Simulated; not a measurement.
# O3NiLa, a composed functional: a self-consistent calculation at fixed positions

Program: an electronic-structure code (development build), plane waves with its own PAW datasets. The cell is a known structure type with other elements put in, at an estimated volume. It was generated, and needn't be a real material.

## Input

Lengths are in Å, energies in eV and positions fractional. Keys for the starting density, mixing and convergence are left out.

```yaml
crystal:
  lattice:
    - [3.84771, 0.0, 0.0]
    - [0.0, 3.84771, 0.0]
    - [0.0, 0.0, 3.84771]
  atoms:
    - { symbol: O, position: [0.5, 0.5, 0.0], spin: 0.0 }
    - { symbol: O, position: [0.0, 0.5, 0.5], spin: 0.0 }
    - { symbol: O, position: [0.5, 0.0, 0.5], spin: 0.0 }
    - { symbol: Ni, position: [0.5, 0.5, 0.5], spin: 2.0 }
    - { symbol: La, position: [0.0, 0.0, 0.0], spin: 0.0 }
kpoints:
  mp_grid: { grid: [5, 5, 5], shift: [0, 0, 0] }
magnetization:
  spin_polarized: true
scf:
  occupations: { method: gaussian, width: 0.1265 }
hamiltonian:
  pseudopotentials: { kind: paw }
  xc:
    exchange: pbe
    correlation: pbe
    exx: [{ coeff: 0.165, omega: 0.954 }, { coeff: 0.099 }]
basis:
  ecutwfc: 420
```

## Result

- Free energy: -13796.2517 eV per cell, -2759.2503 eV per atom (its zero depends on the PAW datasets)
- Energy extrapolated to zero smearing: -13796.2503 eV per cell
- Valence electrons: 47
- k-points at the start of the run: 10
- Spin: collinear
- Total spin moment of the cell: about 1.0 μB

Electrons near each atom are the smooth valence density's integral over a sphere (radii in Å: O 0.95, Ni 1.38, La 1.40). The spheres may overlap, only waves up to 11 Å⁻¹ are summed, and the values aren't ionic charges. The spin moments are the program's own, from other spheres that don't overlap.

| Atom | Electrons | Spin moment, μB |
|---|---|---|
| O 1 | 5.71 | -0.03 |
| O 2 | 5.71 | -0.03 |
| O 3 | 5.71 | -0.03 |
| Ni 4 | 18.63 | 1.05 |
| La 5 | 8.00 | 0.00 |

Long-wave Fourier components of the smooth valence density, as its integral over the cell times exp(-iG·r), in electrons:

| h k l | d, Å | Re | Im |
|---|---|---|---|
| 0 0 1 | 3.848 | -14.2 | 0.00 |
| 0 1 0 | 3.848 | -14.2 | 0.00 |
| 1 0 0 | 3.848 | -14.2 | 0.00 |
| 0 1 1 | 2.721 | 11.8 | 0.00 |
| 0 1 -1 | 2.721 | 11.8 | 0.00 |
| 1 0 1 | 2.721 | 11.8 | 0.00 |
| 1 0 -1 | 2.721 | 11.8 | 0.00 |
| 1 1 0 | 2.721 | 11.8 | 0.00 |
| 1 -1 0 | 2.721 | 11.8 | 0.00 |
| 1 1 1 | 2.221 | 1.14 | 0.00 |
| 1 1 -1 | 2.221 | 1.14 | 0.00 |
| 1 -1 1 | 2.221 | 1.14 | 0.00 |
| 1 -1 -1 | 2.221 | 1.14 | 0.00 |
| 0 0 2 | 1.924 | 19.8 | 0.00 |

This state isn't known to be the ground state.
